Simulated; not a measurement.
# Cu2La2S2F2, a composed functional: a self-consistent calculation at fixed positions

Program: an electronic-structure code (development build), plane waves with its own PAW datasets. The cell is a known structure type with other elements put in, then strained and with its atoms displaced. It was generated, and needn't be a real material.

## Input

Lengths are in Å, energies in eV and positions fractional. Keys for the starting density, mixing and convergence are left out.

```yaml
crystal:
  lattice:
    - [3.990414, 0.005948, 0.014901]
    - [0.005948, 3.98206, 0.042724]
    - [0.032231, 0.092415, 8.577699]
  atoms:
    - { symbol: Cu, position: [0.264652, 0.740341, 0.498826] }
    - { symbol: Cu, position: [0.749772, 0.250996, 0.489071] }
    - { symbol: La, position: [0.259376, 0.247954, 0.134225] }
    - { symbol: La, position: [0.752083, 0.743767, 0.858464] }
    - { symbol: S, position: [0.229476, 0.245089, 0.672259] }
    - { symbol: S, position: [0.748749, 0.761331, 0.331314] }
    - { symbol: F, position: [0.254673, 0.73649, 0.998575] }
    - { symbol: F, position: [0.734791, 0.263588, 0.001626] }
kpoints:
  mp_grid: { grid: [5, 5, 2], shift: [0.0, 0.0, 0.5] }
magnetization:
  spin_polarized: false
scf:
  occupations: { method: fermi_dirac }
  lower_state_search: "off"
hamiltonian:
  pseudopotentials: { kind: paw }
  xc: { exchange: { rpbe: 0.47, rpw86: 0.53 }, correlation: lyp }
basis:
  ecutwfc: 420
```

## Result

- Free energy: -29303.4633 eV per cell, -3662.9329 eV per atom (its zero depends on the PAW datasets)
- Energy extrapolated to zero smearing: -29303.3422 eV per cell
- Valence electrons: 86
- k-points at the start of the run: 25
- Spin: not polarised

Electrons near each atom are the smooth valence density's integral over a sphere (radii in Å: Cu 1.40, La 1.40, S 1.32, F 0.96). The spheres may overlap, only waves up to 11 Å⁻¹ are summed, and the values aren't ionic charges.

| Atom | Electrons |
|---|---|
| Cu 1 | 18.48 |
| Cu 2 | 18.49 |
| La 3 | 8.45 |
| La 4 | 8.41 |
| S 5 | 5.42 |
| S 6 | 5.45 |
| F 7 | 6.86 |
| F 8 | 6.86 |

Long-wave Fourier components of the smooth valence density, as its integral over the cell times exp(-iG·r), in electrons:

| h k l | d, Å | Re | Im |
|---|---|---|---|
| 0 0 1 | 8.576 | -16.0 | -1.05 |
| 0 0 2 | 4.288 | 38.6 | 2.50 |
| 1 0 0 | 3.990 | -2.07 | 0.07 |
| 0 1 0 | 3.981 | -1.86 | -0.06 |
| 0 1 1 | 3.641 | -3.26 | -0.58 |
| 1 0 1 | 3.628 | -0.53 | 0.42 |
| 1 0 -1 | 3.608 | 1.28 | -1.05 |
| 0 1 -1 | 3.582 | 2.80 | 0.07 |
| 0 1 2 | 2.949 | -12.5 | -0.28 |
| 1 0 2 | 2.932 | -15.7 | -0.38 |
| 1 0 -2 | 2.910 | 11.1 | -0.35 |
| 0 1 -2 | 2.887 | 8.06 | 0.01 |
| 0 0 3 | 2.859 | -19.2 | -3.88 |
| 1 1 0 | 2.822 | 26.8 | -0.34 |

This state isn't known to be the ground state.
